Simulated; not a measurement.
# S6Tl6Si2, a composed functional: a self-consistent calculation at fixed positions

Program: an electronic-structure code (development build), plane waves with its own PAW datasets. The cell is a known structure type with other elements put in, then strained and with its atoms displaced. It was generated, and needn't be a real material.

## Input

Lengths are in Å, energies in eV and positions fractional. Keys for the starting density, mixing and convergence are left out.

```yaml
crystal:
  lattice:
    - [5.399091, -0.094399, -0.130312]
    - [-0.168182, 10.154853, 0.117168]
    - [-1.096824, 0.096411, 6.756922]
  atoms:
    - { symbol: S, position: [0.664147, 0.245365, 0.433245] }
    - { symbol: S, position: [0.326088, 0.743994, 0.563523] }
    - { symbol: Tl, position: [0.739184, 0.552947, 0.340527] }
    - { symbol: Tl, position: [0.299275, 0.0587, 0.684703] }
    - { symbol: Tl, position: [0.287003, 0.44069, 0.685816] }
    - { symbol: Tl, position: [0.728827, 0.946596, 0.329527] }
    - { symbol: Si, position: [0.394206, 0.239545, 0.254598] }
    - { symbol: Si, position: [0.594044, 0.757082, 0.735985] }
    - { symbol: S, position: [0.255672, 0.076367, 0.162808] }
    - { symbol: S, position: [0.752205, 0.583314, 0.819273] }
    - { symbol: S, position: [0.756202, 0.915389, 0.816151] }
    - { symbol: S, position: [0.245655, 0.408704, 0.15954] }
    - { symbol: Tl, position: [0.842127, 0.248982, 0.984597] }
    - { symbol: Tl, position: [0.171448, 0.745619, 0.015216] }
kpoints:
  mp_grid: { grid: [4, 2, 3], shift: [0.5, 0.0, 0.0] }
magnetization:
  spin_polarized: false
scf:
  occupations: { method: fermi_dirac }
  lower_state_search: "off"
hamiltonian:
  pseudopotentials: { kind: paw }
  xc: { exchange: { pbe: 0.47, b88: 0.53 }, correlation: lyp }
basis:
  ecutwfc: 420
```

## Result

- Free energy: -75416.5265 eV per cell, -5386.8948 eV per atom (its zero depends on the PAW datasets)
- Energy extrapolated to zero smearing: -75416.4308 eV per cell
- Valence electrons: 122
- k-points at the start of the run: 12
- Spin: not polarised

Electrons near each atom are the smooth valence density's integral over a sphere (radii in Å: S 1.32, Tl 1.40, Si 1.40). The spheres may overlap, only waves up to 11 Å⁻¹ are summed, and the values aren't ionic charges.

| Atom | Electrons |
|---|---|
| S 1 | 5.78 |
| S 2 | 5.81 |
| Tl 3 | 11.17 |
| Tl 4 | 11.19 |
| Tl 5 | 11.19 |
| Tl 6 | 11.18 |
| Si 7 | 5.34 |
| Si 8 | 5.38 |
| S 9 | 5.63 |
| S 10 | 5.51 |
| S 11 | 5.65 |
| S 12 | 5.54 |
| Tl 13 | 11.23 |
| Tl 14 | 11.21 |

Long-wave Fourier components of the smooth valence density, as its integral over the cell times exp(-iG·r), in electrons:

| h k l | d, Å | Re | Im |
|---|---|---|---|
| 0 1 0 | 10.148 | 0.32 | -0.81 |
| 0 0 1 | 6.727 | 1.90 | 1.87 |
| 0 1 1 | 5.665 | -2.48 | -1.99 |
| 0 1 -1 | 5.551 | 2.98 | -0.51 |
| 1 0 0 | 5.307 | -5.67 | -0.10 |
| 0 2 0 | 5.074 | 5.38 | -0.84 |
| 1 -1 0 | 4.761 | -1.39 | -0.41 |
| 1 1 0 | 4.646 | -1.99 | 1.16 |
| 1 0 -1 | 4.596 | -0.24 | -1.01 |
| 1 -1 -1 | 4.253 | -6.84 | 0.36 |
| 1 1 -1 | 4.124 | 7.99 | 0.00 |
| 0 2 1 | 4.095 | -19.3 | 0.70 |
| 0 2 -1 | 4.008 | -19.0 | 0.03 |
| 1 0 1 | 3.838 | 30.9 | -5.69 |

This state isn't known to be the ground state.
